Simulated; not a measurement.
# Sr4Ni4O8, PBE +U: a self-consistent calculation at fixed positions

Program: an electronic-structure code (development build), plane waves with its own PAW datasets. The cell matches entry 2002309 of the Crystallography Open Database, at 1.022 times its volume per atom.

## Input

Lengths are in Å, energies in eV and positions fractional. Keys for the starting density, mixing and convergence are left out.

```yaml
crystal:
  lattice:
    - [1.80373357, 8.24146572, 0.0]
    - [1.80373357, -8.24146572, 0.0]
    - [0.0, 0.0, -7.88787148]
  atoms:
    - { symbol: Sr, position: [0.331, 0.669, 0.375] }
    - { symbol: Sr, position: [0.331, 0.669, 0.875] }
    - { symbol: Sr, position: [0.669, 0.331, 0.125] }
    - { symbol: Sr, position: [0.669, 0.331, 0.625] }
    - { symbol: Ni, position: [0.061, 0.939, 0.375], spin: 2.0 }
    - { symbol: Ni, position: [0.061, 0.939, 0.875], spin: 2.0 }
    - { symbol: Ni, position: [0.939, 0.061, 0.125], spin: 2.0 }
    - { symbol: Ni, position: [0.939, 0.061, 0.625], spin: 2.0 }
    - { symbol: O, position: [0.945, 0.055, 0.375] }
    - { symbol: O, position: [0.945, 0.055, 0.875] }
    - { symbol: O, position: [0.055, 0.945, 0.125] }
    - { symbol: O, position: [0.055, 0.945, 0.625] }
    - { symbol: O, position: [0.181, 0.819, 0.375] }
    - { symbol: O, position: [0.181, 0.819, 0.875] }
    - { symbol: O, position: [0.819, 0.181, 0.125] }
    - { symbol: O, position: [0.819, 0.181, 0.625] }
kpoints:
  mp_grid: { grid: [5, 5, 3], shift: [0.5, 0.5, 0.5] }
magnetization:
  spin_polarized: true
scf:
  occupations: { method: gaussian, width: 0.0185 }
  lower_state_search: full
hamiltonian:
  pseudopotentials: { kind: paw }
  xc: pbe
  hubbard:
    projectors: all-electron-ortho-atomic
    sites: [{ species: Ni, l: d, u_eff: 6.59 }]
basis:
  ecutwfc: 420
```

## Result

- Free energy: -42075.6306 eV per cell, -2629.7269 eV per atom (its zero depends on the PAW datasets)
- Energy extrapolated to zero smearing: -42075.6306 eV per cell
- Valence electrons: 160
- k-points at the start of the run: 38 (the crystal's symmetry wasn't imposed)
- Spin: collinear
- Total spin moment of the cell: about 4.0 μB

Electrons near each atom are the smooth valence density's integral over a sphere (radii in Å: Sr 1.40, Ni 1.38, O 0.95). The spheres may overlap, only waves up to 11 Å⁻¹ are summed, and the values aren't ionic charges. The spin moments are the program's own, from other spheres that don't overlap.

| Atom | Electrons | Spin moment, μB |
|---|---|---|
| Sr 1 | 8.13 | 0.00 |
| Sr 2 | 8.13 | 0.00 |
| Sr 3 | 8.13 | 0.00 |
| Sr 4 | 8.13 | 0.00 |
| Ni 5 | 17.94 | 0.11 |
| Ni 6 | 17.82 | 1.62 |
| Ni 7 | 17.94 | 0.11 |
| Ni 8 | 17.82 | 1.62 |
| O 9 | 5.70 | 0.00 |
| O 10 | 5.71 | 0.07 |
| O 11 | 5.70 | 0.00 |
| O 12 | 5.71 | 0.07 |
| O 13 | 5.63 | 0.00 |
| O 14 | 5.64 | 0.07 |
| O 15 | 5.63 | 0.00 |
| O 16 | 5.64 | 0.07 |

Long-wave Fourier components of the smooth valence density, as its integral over the cell times exp(-iG·r), in electrons:

| h k l | d, Å | Re | Im |
|---|---|---|---|
| 1 -1 0 | 8.242 | 33.8 | 0.00 |
| 0 0 1 | 7.888 | 0.00 | -0.12 |
| 1 -1 -1 | 5.699 | 0.00 | 0.18 |
| 2 -2 0 | 4.121 | -8.60 | 0.00 |
| 2 -2 1 | 3.652 | 0.00 | 0.10 |
| 2 -2 -1 | 3.652 | 0.00 | 0.14 |
| 1 -1 2 | 3.558 | 23.5 | 0.00 |
| 1 -1 -2 | 3.558 | -23.5 | 0.00 |
| 0 1 0 | 3.524 | 69.5 | 0.00 |
| 1 0 0 | 3.524 | 69.5 | 0.00 |
| 0 1 1 | 3.217 | 0.00 | -0.05 |
| 1 0 -1 | 3.217 | 0.00 | 0.05 |
| 1 -2 0 | 3.016 | 32.3 | 0.00 |
| 2 -1 0 | 3.016 | 32.3 | 0.00 |

This state isn't known to be the ground state.
